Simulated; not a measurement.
# Ag4I4, r2SCAN: a self-consistent calculation at fixed positions

Program: an electronic-structure code (development build), plane waves with its own PAW datasets. The cell is strained, with displaced atoms. It was generated, and needn't be a real material.

## Input

Lengths are in Å, energies in eV and positions fractional. Keys for the starting density, mixing and convergence are left out.

```yaml
crystal:
  lattice:
    - [6.831364, 3.837156, -0.018162]
    - [-2.377157, 4.010422, -0.074369]
    - [4.650343, -0.200838, 7.571568]
  atoms:
    - { symbol: Ag, position: [0.163586, 0.500709, 0.015191] }
    - { symbol: Ag, position: [0.678748, 0.005577, 0.011248] }
    - { symbol: Ag, position: [0.055011, 0.245737, 0.491068] }
    - { symbol: Ag, position: [0.586491, 0.76922, 0.470766] }
    - { symbol: I, position: [0.492374, 0.190096, 0.343323] }
    - { symbol: I, position: [0.068348, 0.650698, 0.367953] }
    - { symbol: I, position: [0.344702, 0.923383, 0.869228] }
    - { symbol: I, position: [0.865076, 0.426608, 0.867464] }
kpoints:
  mp_grid: { grid: [3, 4, 3], shift: [0.0, 0.0, 0.0] }
magnetization:
  spin_polarized: false
scf:
  occupations: { method: fermi_dirac, width: 0.0198 }
  lower_state_search: "off"
hamiltonian:
  pseudopotentials: { kind: paw }
  xc: r2scan
basis:
  ecutwfc: 500
```

## Result

- Free energy: -60529.0052 eV per cell, -7566.1256 eV per atom (its zero depends on the PAW datasets)
- Energy extrapolated to zero smearing: -60529.0052 eV per cell
- Valence electrons: 144
- k-points at the start of the run: 19
- Spin: not polarised

Electrons near each atom are the smooth valence density's integral over a sphere (radii in Å: Ag 1.40, I 1.40). The spheres may overlap, only waves up to 11 Å⁻¹ are summed, and the values aren't ionic charges.

| Atom | Electrons |
|---|---|
| Ag 1 | 18.03 |
| Ag 2 | 18.12 |
| Ag 3 | 18.19 |
| Ag 4 | 17.89 |
| I 5 | 15.19 |
| I 6 | 15.26 |
| I 7 | 15.13 |
| I 8 | 15.15 |

Long-wave Fourier components of the smooth valence density, as the integral over the cell of the density times exp(-iG·r), in electrons:

| h k l | d, Å | Re | Im |
|---|---|---|---|
| 0 0 1 | 7.540 | 2.20 | -8.62 |
| 1 0 0 | 6.966 | 3.10 | -4.39 |
| 1 0 1 | 6.937 | -3.71 | 6.75 |
| 0 1 -1 | 4.492 | 0.84 | -1.85 |
| 0 1 0 | 4.412 | -0.69 | -1.89 |
| 1 0 -1 | 4.241 | 2.65 | -3.09 |
| 1 0 2 | 4.221 | 11.0 | 1.01 |
| 1 -1 1 | 4.046 | -33.0 | -3.32 |
| 1 1 0 | 3.964 | -39.4 | -0.29 |
| 2 0 1 | 3.917 | -78.6 | -1.85 |
| 0 0 2 | 3.770 | 48.8 | 48.8 |
| 1 -1 2 | 3.603 | 24.6 | 25.6 |
| 1 1 -1 | 3.553 | -31.6 | 15.0 |
| 1 -1 0 | 3.528 | -37.4 | 23.9 |

This state isn't known to be the ground state.
